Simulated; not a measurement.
# Sc2Al2O2C, r2SCAN: a self-consistent calculation at fixed positions

Program: an electronic-structure code (development build), plane waves with its own PAW datasets. The cell is a crystal's, with a point defect. It was generated, and needn't be a real material.

## Input

Lengths are in Å, energies in eV and positions fractional. Keys for the starting density, mixing and convergence are left out.

```yaml
crystal:
  lattice:
    - [1.671321, 2.883463, -0.023353]
    - [-1.603919, 2.844548, 0.003131]
    - [-0.104025, -1.945291, 10.111647]
  atoms:
    - { symbol: Sc, position: [0.99827, 0.024707, 0.01186] }
    - { symbol: Sc, position: [0.454308, 0.552108, 0.496832] }
    - { symbol: Al, position: [0.726471, 0.718192, 0.209957] }
    - { symbol: Al, position: [0.286028, 0.233606, 0.779619] }
    - { symbol: O, position: [0.195663, 0.191318, 0.589613] }
    - { symbol: O, position: [0.757143, 0.814916, 0.404845] }
    - { symbol: C, position: [0.638801, 0.600971, 0.85512] }
kpoints:
  mp_grid: { grid: [6, 6, 2], shift: [0.0, 0.5, 0.5] }
magnetization:
  spin_polarized: false
scf:
  occupations: { method: gaussian, width: 0.0502 }
  lower_state_search: "off"
hamiltonian:
  pseudopotentials: { kind: paw }
  xc: r2scan
basis:
  ecutwfc: 500
```

## Result

- Free energy: -6758.3999 eV per cell, -965.4857 eV per atom (its zero depends on the PAW datasets)
- Energy extrapolated to zero smearing: -6758.3977 eV per cell
- Valence electrons: 44
- k-points at the start of the run: 36
- Spin: not polarised

Electrons near each atom are the smooth valence density's integral over a sphere (radii in Å: Sc 1.40, Al 1.40, O 0.95, C 1.06). The spheres may overlap, only waves up to 11 Å⁻¹ are summed, and the values aren't ionic charges.

| Atom | Electrons |
|---|---|
| Sc 1 | 9.68 |
| Sc 2 | 10.07 |
| Al 3 | 2.21 |
| Al 4 | 2.83 |
| O 5 | 5.83 |
| O 6 | 5.80 |
| C 7 | 3.88 |

Long-wave Fourier components of the smooth valence density, as its integral over the cell times exp(-iG·r), in electrons:

| h k l | d, Å | Re | Im |
|---|---|---|---|
| 0 0 1 | 10.104 | -6.23 | 1.92 |
| 0 0 2 | 5.052 | 17.8 | 2.27 |
| 0 0 3 | 3.368 | -2.39 | -0.88 |
| 1 0 0 | 2.854 | 0.30 | 0.46 |
| 1 1 -1 | 2.853 | 1.80 | -1.27 |
| 1 0 -1 | 2.831 | 5.49 | 3.76 |
| 1 1 0 | 2.810 | 4.12 | -4.56 |
| 0 1 0 | 2.805 | 1.73 | 2.27 |
| 0 1 -1 | 2.762 | 3.64 | 0.08 |
| 1 1 -2 | 2.685 | 11.1 | 0.12 |
| 1 0 1 | 2.670 | 12.4 | 1.80 |
| 0 1 1 | 2.647 | 10.8 | -3.48 |
| 1 0 -2 | 2.613 | 9.89 | 1.45 |
| 1 1 1 | 2.582 | 9.49 | -1.16 |

This state isn't known to be the ground state.
